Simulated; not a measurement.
# Au3Lu4, PBE: a self-consistent calculation at fixed positions

Program: an electronic-structure code (development build), plane waves with its own PAW datasets. The cell is a crystal's, with a point defect. It was generated, and needn't be a real material.

## Input

Lengths are in Å, energies in eV and positions fractional. Keys for the starting density, mixing and convergence are left out.

```yaml
crystal:
  lattice:
    - [6.899378, 3.58343, 0.049914]
    - [0.088101, 6.990658, -0.003036]
    - [0.025716, -0.001518, 3.439176]
  atoms:
    - { symbol: Au, position: [0.010307, 0.977819, 0.004681] }
    - { symbol: Au, position: [0.499976, 0.235459, 0.952437] }
    - { symbol: Au, position: [0.500596, 0.715901, 0.034247] }
    - { symbol: Lu, position: [0.230329, 0.100667, 0.478554] }
    - { symbol: Lu, position: [0.242059, 0.65676, 0.500265] }
    - { symbol: Lu, position: [0.732934, 0.399236, 0.500816] }
    - { symbol: Lu, position: [0.797694, 0.883548, 0.48457] }
kpoints:
  mp_grid: { grid: [3, 3, 5], shift: [0.0, 0.0, 0.5] }
magnetization:
  spin_polarized: false
scf:
  occupations: { method: fermi_dirac }
  lower_state_search: "off"
hamiltonian:
  pseudopotentials: { kind: paw }
  xc: pbe
basis:
  ecutwfc: 420
```

## Result

- Free energy: -98380.3063 eV per cell, -14054.3295 eV per atom (its zero depends on the PAW datasets)
- Energy extrapolated to zero smearing: -98380.2252 eV per cell
- Valence electrons: 157
- k-points at the start of the run: 23
- Spin: not polarised

Electrons near each atom are the smooth valence density's integral over a sphere (radii in Å: Au 1.40, Lu 1.40). The spheres may overlap, only waves up to 11 Å⁻¹ are summed, and the values aren't ionic charges.

| Atom | Electrons |
|---|---|
| Au 1 | 18.25 |
| Au 2 | 17.87 |
| Au 3 | 18.06 |
| Lu 4 | 22.89 |
| Lu 5 | 23.08 |
| Lu 6 | 22.94 |
| Lu 7 | 22.99 |

Long-wave Fourier components of the smooth valence density, as its integral over the cell times exp(-iG·r), in electrons:

| h k l | d, Å | Re | Im |
|---|---|---|---|
| 1 0 0 | 6.853 | -8.98 | -2.00 |
| 1 1 0 | 6.291 | 31.8 | -0.87 |
| 0 1 0 | 6.163 | 18.9 | 9.19 |
| 2 1 0 | 3.869 | 0.30 | 4.17 |
| 1 -1 0 | 3.780 | 18.8 | -14.1 |
| 1 2 0 | 3.494 | -31.7 | 20.4 |
| 0 0 1 | 3.439 | -35.1 | -3.47 |
| 2 0 0 | 3.426 | -30.3 | -1.69 |
| 2 2 0 | 3.146 | -28.1 | -4.54 |
| 1 0 1 | 3.092 | -18.2 | -2.19 |
| 0 2 0 | 3.082 | -5.53 | -2.59 |
| 1 0 -1 | 3.055 | -16.5 | 2.05 |
| 1 1 1 | 3.025 | -3.44 | 3.36 |
| 0 1 -1 | 3.013 | 1.18 | -1.21 |

This state isn't known to be the ground state.
